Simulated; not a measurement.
# S2KCr, r2SCAN: a self-consistent calculation at fixed positions

Program: an electronic-structure code (development build), plane waves with its own PAW datasets. The cell matches entry 1538538 of the Crystallography Open Database, at 0.988 times its volume per atom.

## Input

Lengths are in Å, energies in eV and positions fractional. Keys for the starting density, mixing and convergence are left out.

```yaml
crystal:
  lattice:
    - [1.80193969, 1.04035372, 7.02580171]
    - [-1.80193969, 1.04035372, 7.02580171]
    - [0.0, -2.08069747, 7.02580171]
  atoms:
    - { symbol: S, position: [0.276, 0.276, 0.276] }
    - { symbol: S, position: [0.724, 0.724, 0.724] }
    - { symbol: K, position: [0.5, 0.5, 0.5] }
    - { symbol: Cr, position: [0.0, 0.0, 0.0] }
kpoints:
  mp_grid: { grid: [6, 6, 6], shift: [0.0, 0.0, 0.0] }
magnetization:
  spin_polarized: false
scf:
  occupations: { method: cold, width: 0.0619 }
  lower_state_search: "off"
hamiltonian:
  pseudopotentials: { kind: paw }
  xc: r2scan
basis:
  ecutwfc: 500
```

## Result

- Free energy: -6739.5290 eV per cell, -1684.8823 eV per atom (its zero depends on the PAW datasets)
- Energy extrapolated to zero smearing: -6739.5277 eV per cell
- Valence electrons: 35
- k-points at the start of the run: 32
- Spin: not polarised

Electrons near each atom are the smooth valence density's integral over a sphere (radii in Å: S 1.32, K 1.40, Cr 1.40). The spheres may overlap, only waves up to 11 Å⁻¹ are summed, and the values aren't ionic charges.

| Atom | Electrons |
|---|---|
| S 1 | 5.45 |
| S 2 | 5.45 |
| K 3 | 7.88 |
| Cr 4 | 13.43 |

Long-wave Fourier components of the smooth valence density, as its integral over the cell times exp(-iG·r), in electrons:

| h k l | d, Å | Re | Im |
|---|---|---|---|
| 1 1 1 | 7.026 | 9.93 | 0.00 |
| 2 2 2 | 3.513 | 12.0 | 0.00 |
| 0 0 1 | 3.087 | 3.44 | 0.00 |
| 0 1 0 | 3.087 | 3.44 | 0.00 |
| 1 0 0 | 3.087 | 3.44 | 0.00 |
| 0 1 1 | 2.993 | 9.33 | 0.00 |
| 1 0 1 | 2.993 | 9.33 | 0.00 |
| 1 1 0 | 2.993 | 9.33 | 0.00 |
| 1 1 2 | 2.685 | 16.6 | 0.00 |
| 1 2 1 | 2.685 | 16.6 | 0.00 |
| 2 1 1 | 2.685 | 16.6 | 0.00 |
| 2 1 2 | 2.508 | 1.40 | 0.00 |
| 2 2 1 | 2.508 | 1.40 | 0.00 |
| 1 2 2 | 2.508 | 1.40 | 0.00 |

This state isn't known to be the ground state.
